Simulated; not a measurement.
# Ba4F8, revPBE: a self-consistent calculation at fixed positions

Program: an electronic-structure code (development build), plane waves with its own PAW datasets. The cell is strained, with displaced atoms. It was generated, and needn't be a real material.

## Input

Lengths are in Å, energies in eV and positions fractional. Keys for the starting density, mixing and convergence are left out.

```yaml
crystal:
  lattice:
    - [-3.023401, 2.994326, 5.889648]
    - [3.018237, -3.218892, 5.999349]
    - [3.195219, 3.28101, -0.057433]
  atoms:
    - { symbol: Ba, position: [0.995301, 0.004871, 0.015251] }
    - { symbol: Ba, position: [0.017759, 0.471081, 0.48731] }
    - { symbol: Ba, position: [0.476432, 0.026955, 0.551463] }
    - { symbol: Ba, position: [0.502873, 0.516573, 0.988214] }
    - { symbol: F, position: [0.128782, 0.135294, 0.5362] }
    - { symbol: F, position: [0.126532, 0.605566, 0.019029] }
    - { symbol: F, position: [0.626951, 0.123941, 0.995665] }
    - { symbol: F, position: [0.642713, 0.63203, 0.495572] }
    - { symbol: F, position: [0.387491, 0.370009, 0.498715] }
    - { symbol: F, position: [0.382579, 0.892879, 0.013791] }
    - { symbol: F, position: [0.893595, 0.351231, 0.006657] }
    - { symbol: F, position: [0.86613, 0.866358, 0.516677] }
kpoints:
  mp_grid: { grid: [3, 3, 4], shift: [0.5, 0.5, 0.0] }
magnetization:
  spin_polarized: false
scf:
  occupations: { method: fermi_dirac, width: 0.0939 }
  lower_state_search: "off"
hamiltonian:
  pseudopotentials: { kind: paw }
  xc: revpbe
basis:
  ecutwfc: 420
```

## Result

- Free energy: -30327.7545 eV per cell, -2527.3129 eV per atom (its zero depends on the PAW datasets)
- Energy extrapolated to zero smearing: -30327.7545 eV per cell
- Valence electrons: 96
- k-points at the start of the run: 19
- Spin: not polarised

Electrons near each atom are the smooth valence density's integral over a sphere (radii in Å: Ba 1.40, F 0.96). The spheres may overlap, only waves up to 11 Å⁻¹ are summed, and the values aren't ionic charges.

| Atom | Electrons |
|---|---|
| Ba 1 | 7.39 |
| Ba 2 | 7.43 |
| Ba 3 | 7.45 |
| Ba 4 | 7.36 |
| F 5 | 6.76 |
| F 6 | 6.71 |
| F 7 | 6.72 |
| F 8 | 6.71 |
| F 9 | 6.73 |
| F 10 | 6.72 |
| F 11 | 6.73 |
| F 12 | 6.70 |

Long-wave Fourier components of the smooth valence density, as its integral over the cell times exp(-iG·r), in electrons:

| h k l | d, Å | Re | Im |
|---|---|---|---|
| 0 1 0 | 7.085 | 0.63 | -3.92 |
| 1 0 0 | 6.917 | 0.17 | -0.86 |
| 1 1 0 | 5.942 | -3.78 | -1.06 |
| 0 0 1 | 4.577 | 0.36 | 1.76 |
| 1 -1 0 | 4.330 | 0.70 | 2.06 |
| 0 1 -1 | 3.911 | -0.22 | -2.81 |
| 1 0 1 | 3.828 | 0.30 | -1.58 |
| 1 0 -1 | 3.806 | 0.35 | 1.82 |
| 0 1 1 | 3.781 | 2.78 | 3.25 |
| 1 1 -1 | 3.672 | 18.9 | 0.75 |
| 1 2 0 | 3.637 | -1.41 | -0.82 |
| 1 1 1 | 3.582 | 19.0 | -1.72 |
| 2 1 0 | 3.568 | -0.61 | 0.48 |
| 0 2 0 | 3.542 | 16.4 | -1.29 |

This state isn't known to be the ground state.
